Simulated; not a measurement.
# TmH2, PBE: a self-consistent calculation at fixed positions

Program: an electronic-structure code (development build), plane waves with its own PAW datasets. The cell matches entry 9009047 of the Crystallography Open Database, at 1.034 times its volume per atom.

## Input

Lengths are in Å, energies in eV and positions fractional. Keys for the starting density, mixing and convergence are left out.

```yaml
crystal:
  lattice:
    - [0.0, 2.573547, 2.573547]
    - [2.573547, 0.0, 2.573547]
    - [2.573547, 2.573547, 0.0]
  atoms:
    - { symbol: Tm, position: [0.0, 0.0, 0.0] }
    - { symbol: H, position: [0.25, 0.25, 0.25] }
    - { symbol: H, position: [0.75, 0.75, 0.75] }
kpoints:
  mp_grid: { grid: [6, 6, 6], shift: [0.0, 0.0, 0.0] }
magnetization:
  spin_polarized: false
scf:
  occupations: { method: fermi_dirac }
  lower_state_search: "off"
hamiltonian:
  pseudopotentials: { kind: paw }
  xc: pbe
basis:
  ecutwfc: 420
```

## Result

- Free energy: -12944.9266 eV per cell, -4314.9755 eV per atom (its zero depends on the PAW datasets)
- Energy extrapolated to zero smearing: -12944.7434 eV per cell
- Valence electrons: 25
- k-points at the start of the run: 16
- Spin: not polarised

Electrons near each atom are the smooth valence density's integral over a sphere (radii in Å: Tm 1.40, H 0.66). The spheres may overlap, only waves up to 11 Å⁻¹ are summed, and the values aren't ionic charges.

| Atom | Electrons |
|---|---|
| Tm 1 | 20.89 |
| H 2 | 0.69 |
| H 3 | 0.69 |

Long-wave Fourier components of the smooth valence density, as its integral over the cell times exp(-iG·r), in electrons:

| h k l | d, Å | Re | Im |
|---|---|---|---|
| 0 0 1 | 2.972 | 15.7 | 0.00 |
| 0 1 0 | 2.972 | 15.7 | 0.00 |
| 1 0 0 | 2.972 | 15.7 | 0.00 |
| 1 1 1 | 2.972 | 15.7 | 0.00 |
| 0 1 1 | 2.574 | 13.0 | 0.00 |
| 1 0 1 | 2.574 | 13.0 | 0.00 |
| 1 1 0 | 2.574 | 13.0 | 0.00 |
| 0 1 -1 | 1.820 | 11.4 | 0.00 |
| 1 0 -1 | 1.820 | 11.4 | 0.00 |
| 1 1 2 | 1.820 | 11.4 | 0.00 |
| 1 2 1 | 1.820 | 11.4 | 0.00 |
| 1 -1 0 | 1.820 | 11.4 | 0.00 |
| 2 1 1 | 1.820 | 11.4 | 0.00 |
| 0 1 2 | 1.552 | 8.57 | 0.00 |

This state isn't known to be the ground state.
